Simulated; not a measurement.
# Sr2VCl3, HSE06: a self-consistent calculation at fixed positions

Program: an electronic-structure code (development build), plane waves with its own PAW datasets. The cell is a known structure type with other elements put in, at an estimated volume. It was generated, and needn't be a real material.

## Input

Lengths are in Å, energies in eV and positions fractional. Keys for the starting density, mixing and convergence are left out.

```yaml
crystal:
  lattice:
    - [0.0, 4.05935295, 0.0]
    - [4.5473007, 0.0, 0.0]
    - [2.27364986, 2.02967647, -7.35356897]
  atoms:
    - { symbol: Sr, position: [0.355, 0.355, 0.29] }
    - { symbol: Sr, position: [0.645, 0.645, 0.71] }
    - { symbol: V, position: [0.0, 0.0, 0.0], spin: 2.0 }
    - { symbol: Cl, position: [0.0, 0.5, 0.0] }
    - { symbol: Cl, position: [0.16, 0.16, 0.68] }
    - { symbol: Cl, position: [0.84, 0.84, 0.32] }
kpoints:
  mp_grid: { grid: [3, 3, 1], shift: [0, 0, 0] }
magnetization:
  spin_polarized: true
scf:
  occupations: { method: fermi_dirac }
hamiltonian:
  pseudopotentials: { kind: paw }
  xc: hse06
basis:
  ecutwfc: 420
```

## Result

The hybrid ran on the mesh above. Its free energy and density were then corrected to a 5×4×3 mesh, by adding the change that a PBE run showed between the two meshes.

- Free energy: -13252.6405 eV per cell, -2208.7734 eV per atom (its zero depends on the PAW datasets)
- Valence electrons: 54
- k-points at the start of the run: 5
- Spin: collinear
- Total spin moment of the cell: about 2.0 μB

Electrons near each atom are the smooth valence density's integral over a sphere (radii in Å: Sr 1.40, V 1.40, Cl 1.28). The spheres may overlap, only waves up to 11 Å⁻¹ are summed, and the values aren't ionic charges. The spin moments are the program's own, from other spheres that don't overlap.

| Atom | Electrons | Spin moment, μB |
|---|---|---|
| Sr 1 | 8.07 | -0.05 |
| Sr 2 | 8.07 | -0.05 |
| V 3 | 12.36 | 2.21 |
| Cl 4 | 6.49 | 0.02 |
| Cl 5 | 6.35 | 0.00 |
| Cl 6 | 6.35 | 0.00 |

Long-wave Fourier components of the smooth valence density, as its integral over the cell times exp(-iG·r), in electrons:

| h k l | d, Å | Re | Im |
|---|---|---|---|
| 0 0 1 | 7.354 | 8.77 | 0.00 |
| 0 1 0 | 4.344 | 2.89 | 0.00 |
| 0 1 1 | 4.344 | 2.89 | 0.00 |
| 1 0 0 | 3.913 | 11.9 | 0.00 |
| 1 0 1 | 3.913 | 11.9 | 0.00 |
| 0 0 2 | 3.677 | -1.49 | 0.00 |
| 0 1 2 | 3.334 | 6.71 | 0.00 |
| 0 1 -1 | 3.334 | 6.74 | 0.00 |
| 1 0 2 | 3.127 | 13.7 | 0.00 |
| 1 0 -1 | 3.127 | 13.7 | 0.00 |
| 1 1 1 | 3.028 | 21.1 | 0.00 |
| 1 -1 0 | 3.028 | 21.2 | 0.00 |
| 1 1 0 | 2.800 | -0.12 | 0.00 |
| 1 1 2 | 2.800 | -0.12 | 0.00 |

This state isn't known to be the ground state.
